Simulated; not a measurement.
# Ga2CaAl2, r2SCAN: a self-consistent calculation at fixed positions

Program: an electronic-structure code (development build), plane waves with its own PAW datasets. The cell is strained, with displaced atoms. It was generated, and needn't be a real material.

## Input

Lengths are in Å, energies in eV and positions fractional. Keys for the starting density, mixing and convergence are left out.

```yaml
crystal:
  lattice:
    - [-0.018455, 4.256188, 0.030119]
    - [4.078198, -0.018455, 0.010426]
    - [2.01645, 2.080091, -5.435606]
  atoms:
    - { symbol: Ga, position: [0.392584, 0.388654, 0.210654] }
    - { symbol: Ga, position: [0.659786, 0.576515, 0.767099] }
    - { symbol: Ca, position: [0.959383, 0.993229, 0.00292] }
    - { symbol: Al, position: [0.765589, 0.239866, 0.500375] }
    - { symbol: Al, position: [0.248344, 0.758546, 0.516034] }
kpoints:
  mp_grid: { grid: [5, 5, 4], shift: [0.0, 0.0, 0.5] }
magnetization:
  spin_polarized: false
scf:
  occupations: { method: fermi_dirac }
  lower_state_search: "off"
hamiltonian:
  pseudopotentials: { kind: paw }
  xc: r2scan
basis:
  ecutwfc: 500
```

## Result

- Free energy: -10484.7507 eV per cell, -2096.9501 eV per atom (its zero depends on the PAW datasets)
- Energy extrapolated to zero smearing: -10484.7270 eV per cell
- Valence electrons: 42
- k-points at the start of the run: 50
- Spin: not polarised

Electrons near each atom are the smooth valence density's integral over a sphere (radii in Å: Ga 1.40, Ca 1.40, Al 1.40). The spheres may overlap, only waves up to 11 Å⁻¹ are summed, and the values aren't ionic charges.

| Atom | Electrons |
|---|---|
| Ga 1 | 12.29 |
| Ga 2 | 12.45 |
| Ca 3 | 8.48 |
| Al 4 | 2.22 |
| Al 5 | 2.20 |

Long-wave Fourier components of the smooth valence density, as the integral over the cell of the density times exp(-iG·r), in electrons:

| h k l | d, Å | Re | Im |
|---|---|---|---|
| 0 0 1 | 5.455 | 8.34 | 0.32 |
| 1 0 0 | 3.984 | -7.00 | 4.05 |
| 1 0 1 | 3.946 | -11.0 | 3.30 |
| 0 1 0 | 3.826 | -10.2 | -1.59 |
| 0 1 1 | 3.814 | -7.60 | -2.38 |
| 1 -1 0 | 2.958 | 21.3 | -3.55 |
| 1 1 1 | 2.931 | 22.3 | 1.87 |
| 1 0 -1 | 2.784 | 15.5 | -1.09 |
| 1 0 2 | 2.746 | 11.4 | 0.96 |
| 0 0 2 | 2.728 | -10.4 | -2.52 |
| 0 1 -1 | 2.721 | 12.0 | 0.61 |
| 0 1 2 | 2.707 | 15.0 | 2.51 |
| 1 -1 -1 | 2.607 | 3.99 | 1.54 |
| 1 1 0 | 2.597 | 7.39 | 1.26 |

This state isn't known to be the ground state.
